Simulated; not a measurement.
# Ca2Ti2N4, PBE: a self-consistent calculation at fixed positions

Program: an electronic-structure code (development build), plane waves with its own PAW datasets. The cell is strained, with displaced atoms. It was generated, and needn't be a real material.

## Input

Lengths are in Å, energies in eV and positions fractional. Keys for the starting density, mixing and convergence are left out.

```yaml
crystal:
  lattice:
    - [3.882696, 0.017565, -0.015557]
    - [0.016122, 3.554918, 0.01904]
    - [-0.029806, 0.039744, 7.423223]
  atoms:
    - { symbol: Ca, position: [0.250639, 0.744064, 0.870327] }
    - { symbol: Ca, position: [0.74773, 0.266391, 0.13378] }
    - { symbol: Ti, position: [0.293403, 0.756708, 0.410282] }
    - { symbol: Ti, position: [0.764112, 0.239527, 0.586398] }
    - { symbol: "N", position: [0.239601, 0.269361, 0.53385] }
    - { symbol: "N", position: [0.748717, 0.682482, 0.45264] }
    - { symbol: "N", position: [0.244769, 0.728156, 0.154674] }
    - { symbol: "N", position: [0.735633, 0.27134, 0.837283] }
kpoints:
  mp_grid: { grid: [5, 5, 3], shift: [0.5, 0.5, 0.0] }
magnetization:
  spin_polarized: false
scf:
  occupations: { method: fermi_dirac }
  lower_state_search: "off"
hamiltonian:
  pseudopotentials: { kind: paw }
  xc: pbe
basis:
  ecutwfc: 420
```

## Result

- Free energy: -10178.8422 eV per cell, -1272.3553 eV per atom (its zero depends on the PAW datasets)
- Energy extrapolated to zero smearing: -10178.8421 eV per cell
- Valence electrons: 64
- k-points at the start of the run: 38
- Spin: not polarised

Electrons near each atom are the smooth valence density's integral over a sphere (radii in Å: Ca 1.40, Ti 1.40, N 1.02). The spheres may overlap, only waves up to 11 Å⁻¹ are summed, and the values aren't ionic charges.

| Atom | Electrons |
|---|---|
| Ca 1 | 8.72 |
| Ca 2 | 8.66 |
| Ti 3 | 12.19 |
| Ti 4 | 12.22 |
| N 5 | 5.07 |
| N 6 | 5.12 |
| N 7 | 4.88 |
| N 8 | 4.88 |

Long-wave Fourier components of the smooth valence density, as its integral over the cell times exp(-iG·r), in electrons:

| h k l | d, Å | Re | Im |
|---|---|---|---|
| 0 0 1 | 7.423 | -10.4 | -0.61 |
| 1 0 0 | 3.882 | -1.71 | 0.25 |
| 0 0 2 | 3.711 | 10.0 | 0.61 |
| 0 1 0 | 3.555 | -3.24 | -0.28 |
| 1 0 -1 | 3.452 | 4.47 | -1.75 |
| 1 0 1 | 3.429 | -2.79 | 0.67 |
| 0 1 1 | 3.220 | 7.37 | 1.49 |
| 0 1 -1 | 3.193 | -7.18 | 0.01 |
| 1 0 -2 | 2.694 | -13.2 | 2.07 |
| 1 0 2 | 2.672 | 12.6 | -2.97 |
| 1 1 0 | 2.634 | 23.1 | -3.26 |
| 1 -1 0 | 2.610 | -22.9 | 1.08 |
| 0 1 2 | 2.581 | -19.3 | -0.50 |
| 0 1 -2 | 2.553 | 17.8 | 0.18 |

This state isn't known to be the ground state.
